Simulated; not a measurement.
# SHf, r2SCAN: a self-consistent calculation at fixed positions

Program: an electronic-structure code (development build), plane waves with its own PAW datasets. The cell is a known structure type with other elements put in, at an estimated volume, with no exact symmetry. It was generated, and needn't be a real material.

## Input

Lengths are in Å, energies in eV and positions fractional. Keys for the starting density, mixing and convergence are left out.

```yaml
crystal:
  lattice:
    - [-0.00722043, 2.70167464, 2.70272395]
    - [2.7042761, 0.00196174, 2.69354076]
    - [2.72251272, 2.71072908, -0.01627588]
  atoms:
    - { symbol: S, position: [0.999627, 0.022348, 0.003508] }
    - { symbol: Hf, position: [0.495389, 0.517554, 0.452054] }
kpoints:
  mp_grid: { grid: [6, 6, 6], shift: [0.0, 0.5, 0.5] }
magnetization:
  spin_polarized: false
scf:
  occupations: { method: gaussian, width: 0.2024 }
  lower_state_search: "off"
hamiltonian:
  pseudopotentials: { kind: paw }
  xc: r2scan
basis:
  ecutwfc: 500
```

## Result

- Free energy: -16641.0023 eV per cell, -8320.5011 eV per atom (its zero depends on the PAW datasets)
- Energy extrapolated to zero smearing: -16640.9847 eV per cell
- Valence electrons: 32
- k-points at the start of the run: 108
- Spin: not polarised

Electrons near each atom are the smooth valence density's integral over a sphere (radii in Å: S 1.32, Hf 1.40). The spheres may overlap, only waves up to 11 Å⁻¹ are summed, and the values aren't ionic charges.

| Atom | Electrons |
|---|---|
| S 1 | 5.56 |
| Hf 2 | 23.89 |

Long-wave Fourier components of the smooth valence density, as the integral over the cell of the density times exp(-iG·r), in electrons:

| h k l | d, Å | Re | Im |
|---|---|---|---|
| 0 0 1 | 3.145 | -14.2 | -5.43 |
| 1 0 0 | 3.131 | -15.0 | -0.52 |
| 1 1 1 | 3.120 | -14.6 | -4.40 |
| 0 1 0 | 3.117 | -14.9 | 1.56 |
| 0 1 1 | 2.717 | 18.0 | 2.74 |
| 1 1 0 | 2.706 | 18.2 | -1.60 |
| 1 0 1 | 2.705 | 17.4 | 5.20 |
| 1 0 -1 | 1.926 | 11.9 | -3.10 |
| 1 1 2 | 1.921 | 10.7 | 5.62 |
| 0 1 -1 | 1.916 | 11.2 | -4.68 |
| 1 -1 0 | 1.913 | 12.0 | 1.69 |
| 2 1 1 | 1.911 | 11.8 | 2.72 |
| 1 2 1 | 1.908 | 12.0 | 1.06 |
| 0 1 2 | 1.644 | -8.06 | -4.38 |

This state isn't known to be the ground state.
